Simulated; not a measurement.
# Os2B4, PBE: a self-consistent calculation at fixed positions

Program: an electronic-structure code (development build), plane waves with its own PAW datasets. The cell is strained, with displaced atoms. It was generated, and needn't be a real material.

## Input

Lengths are in Å, energies in eV and positions fractional. Keys for the starting density, mixing and convergence are left out.

```yaml
crystal:
  lattice:
    - [4.747934, 0.025498, -0.022761]
    - [0.015634, 2.90882, -0.002578]
    - [-0.019806, -0.003659, 4.076382]
  atoms:
    - { symbol: Os, position: [0.046959, 0.042735, 0.141377] }
    - { symbol: Os, position: [0.428506, 0.460556, 0.865163] }
    - { symbol: B, position: [0.797753, 0.013686, 0.72002] }
    - { symbol: B, position: [0.197523, 0.997649, 0.573797] }
    - { symbol: B, position: [0.328959, 0.565361, 0.354265] }
    - { symbol: B, position: [0.679791, 0.540494, 0.374958] }
kpoints:
  mp_grid: { grid: [4, 6, 5], shift: [0.0, 0.0, 0.0] }
magnetization:
  spin_polarized: false
scf:
  occupations: { method: fermi_dirac }
  lower_state_search: "off"
hamiltonian:
  pseudopotentials: { kind: paw }
  xc: pbe
basis:
  ecutwfc: 420
```

## Result

- Free energy: -23390.2660 eV per cell, -3898.3777 eV per atom (its zero depends on the PAW datasets)
- Energy extrapolated to zero smearing: -23390.2352 eV per cell
- Valence electrons: 44
- k-points at the start of the run: 62
- Spin: not polarised

Electrons near each atom are the smooth valence density's integral over a sphere (radii in Å: Os 1.40, B 1.15). The spheres may overlap, only waves up to 11 Å⁻¹ are summed, and the values aren't ionic charges.

| Atom | Electrons |
|---|---|
| Os 1 | 15.63 |
| Os 2 | 15.53 |
| B 3 | 2.96 |
| B 4 | 3.76 |
| B 5 | 3.91 |
| B 6 | 2.96 |

Long-wave Fourier components of the smooth valence density, as the integral over the cell of the density times exp(-iG·r), in electrons:

| h k l | d, Å | Re | Im |
|---|---|---|---|
| 1 0 0 | 4.748 | 0.09 | -9.10 |
| 0 0 1 | 4.076 | 10.2 | -0.47 |
| 1 0 -1 | 3.107 | 0.37 | 8.17 |
| 1 0 1 | 3.078 | 0.51 | -15.0 |
| 0 1 0 | 2.909 | 0.08 | -3.73 |
| 1 1 0 | 2.492 | 13.4 | 0.41 |
| 1 -1 0 | 2.468 | 15.5 | 1.51 |
| 2 0 0 | 2.374 | 7.40 | 1.54 |
| 0 1 -1 | 2.370 | -0.47 | 4.95 |
| 0 1 1 | 2.366 | 0.32 | -10.2 |
| 1 1 -1 | 2.132 | 10.8 | 1.88 |
| 1 1 1 | 2.120 | -0.27 | 0.42 |
| 1 -1 -1 | 2.115 | 7.74 | 1.40 |
| 1 -1 1 | 2.108 | 5.61 | 0.66 |

This state isn't known to be the ground state.
